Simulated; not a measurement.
# NaWO3, a composed functional: a self-consistent calculation at fixed positions

Program: an electronic-structure code (development build), plane waves with its own PAW datasets. The cell matches entry 4124869 of the Crystallography Open Database, at 1.013 times its volume per atom.

## Input

Lengths are in Å, energies in eV and positions fractional. Keys for the starting density, mixing and convergence are left out.

```yaml
crystal:
  lattice:
    - [3.876309, 0.0, 0.0]
    - [0.0, 3.876309, 0.0]
    - [0.0, 0.0, 3.876309]
  atoms:
    - { symbol: Na, position: [0.0, 0.0, 0.0] }
    - { symbol: W, position: [0.5, 0.5, 0.5] }
    - { symbol: O, position: [0.5, 0.5, 0.0] }
    - { symbol: O, position: [0.0, 0.5, 0.5] }
    - { symbol: O, position: [0.5, 0.0, 0.5] }
kpoints:
  mp_grid: { grid: [3, 3, 3], shift: [0, 0, 0] }
magnetization:
  spin_polarized: false
scf:
  occupations: { method: fermi_dirac }
hamiltonian:
  pseudopotentials: { kind: paw }
  xc:
    exchange: pbe
    correlation: pbe
    exx: { coeff: 0.452, omega: 0.295 }
basis:
  ecutwfc: 420
```

## Result

The hybrid ran on the mesh above. Its free energy and density were then corrected to a 5×5×5 mesh, by adding the change that a PBE run showed between the two meshes.

- Free energy: -13576.8274 eV per cell, -2715.3655 eV per atom (its zero depends on the PAW datasets)
- Valence electrons: 41
- k-points at the start of the run: 4
- Spin: not polarised

Electrons near each atom are the smooth valence density's integral over a sphere (radii in Å: Na 1.40, W 1.40, O 0.95). The spheres may overlap, only waves up to 11 Å⁻¹ are summed, and the values aren't ionic charges.

| Atom | Electrons |
|---|---|
| Na 1 | 8.21 |
| W 2 | 13.29 |
| O 3 | 5.87 |
| O 4 | 5.87 |
| O 5 | 5.87 |

Long-wave Fourier components of the smooth valence density, as its integral over the cell times exp(-iG·r), in electrons:

| h k l | d, Å | Re | Im |
|---|---|---|---|
| 0 0 1 | 3.876 | -6.80 | 0.00 |
| 0 1 0 | 3.876 | -6.80 | 0.00 |
| 1 0 0 | 3.876 | -6.80 | 0.00 |
| 0 1 1 | 2.741 | 8.49 | 0.00 |
| 0 1 -1 | 2.741 | 8.49 | 0.00 |
| 1 0 1 | 2.741 | 8.49 | 0.00 |
| 1 0 -1 | 2.741 | 8.49 | 0.00 |
| 1 1 0 | 2.741 | 8.49 | 0.00 |
| 1 -1 0 | 2.741 | 8.49 | 0.00 |
| 1 1 1 | 2.238 | 11.5 | 0.00 |
| 1 1 -1 | 2.238 | 11.5 | 0.00 |
| 1 -1 1 | 2.238 | 11.5 | 0.00 |
| 1 -1 -1 | 2.238 | 11.5 | 0.00 |
| 0 0 2 | 1.938 | 17.6 | 0.00 |

This state isn't known to be the ground state.
